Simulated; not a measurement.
# N8, r2SCANh: a self-consistent calculation at fixed positions

Program: an electronic-structure code (development build), plane waves with its own PAW datasets. The cell matches entry 9008571 of the Crystallography Open Database, at 1.000 times its volume per atom.

## Input

Lengths are in Å, energies in eV and positions fractional. Keys for the starting density, mixing and convergence are left out.

```yaml
crystal:
  lattice:
    - [5.644, 0.0, 0.0]
    - [0.0, 5.644, 0.0]
    - [0.0, 0.0, 5.644]
  atoms:
    - { symbol: "N", position: [0.054, 0.054, 0.054] }
    - { symbol: "N", position: [0.446, 0.946, 0.554] }
    - { symbol: "N", position: [0.554, 0.446, 0.946] }
    - { symbol: "N", position: [0.946, 0.554, 0.446] }
    - { symbol: "N", position: [0.946, 0.946, 0.946] }
    - { symbol: "N", position: [0.554, 0.054, 0.446] }
    - { symbol: "N", position: [0.446, 0.554, 0.054] }
    - { symbol: "N", position: [0.054, 0.446, 0.554] }
kpoints:
  mp_grid: { grid: [2, 2, 2], shift: [0, 0, 0] }
magnetization:
  spin_polarized: false
scf:
  occupations: { method: fermi_dirac }
hamiltonian:
  pseudopotentials: { kind: paw }
  xc: r2scanh
basis:
  ecutwfc: 500
```

## Result

The hybrid ran on the mesh above. Its free energy and density were then corrected to a 3×3×3 mesh, by adding the change that an r2SCAN run showed between the two meshes.

- Free energy: -3077.2999 eV per cell, -384.6625 eV per atom (its zero depends on the PAW datasets)
- Valence electrons: 40
- k-points at the start of the run: 4
- Spin: not polarised

Electrons near each atom are the smooth valence density's integral over a sphere (radii in Å: N 1.02). The spheres may overlap, only waves up to 11 Å⁻¹ are summed, and the values aren't ionic charges.

| Atom | Electrons |
|---|---|
| N 1 | 5.71 |
| N 2 | 5.71 |
| N 3 | 5.71 |
| N 4 | 5.71 |
| N 5 | 5.71 |
| N 6 | 5.71 |
| N 7 | 5.71 |
| N 8 | 5.71 |

Long-wave Fourier components of the smooth valence density, as its integral over the cell times exp(-iG·r), in electrons:

| h k l | d, Å | Re | Im |
|---|---|---|---|
| 1 1 1 | 3.259 | 23.0 | 0.00 |
| 1 1 -1 | 3.259 | 23.0 | 0.00 |
| 1 -1 1 | 3.259 | 23.0 | 0.00 |
| 1 -1 -1 | 3.259 | 23.0 | 0.00 |
| 0 0 2 | 2.822 | 18.9 | 0.00 |
| 0 2 0 | 2.822 | 18.9 | 0.00 |
| 2 0 0 | 2.822 | 18.9 | 0.00 |
| 0 2 1 | 2.524 | -4.98 | 0.00 |
| 0 2 -1 | 2.524 | 4.98 | 0.00 |
| 1 0 2 | 2.524 | -4.98 | 0.00 |
| 1 0 -2 | 2.524 | 4.98 | 0.00 |
| 2 1 0 | 2.524 | -4.98 | 0.00 |
| 2 -1 0 | 2.524 | 4.98 | 0.00 |
| 1 1 2 | 2.304 | -4.10 | 0.00 |

This state isn't known to be the ground state.
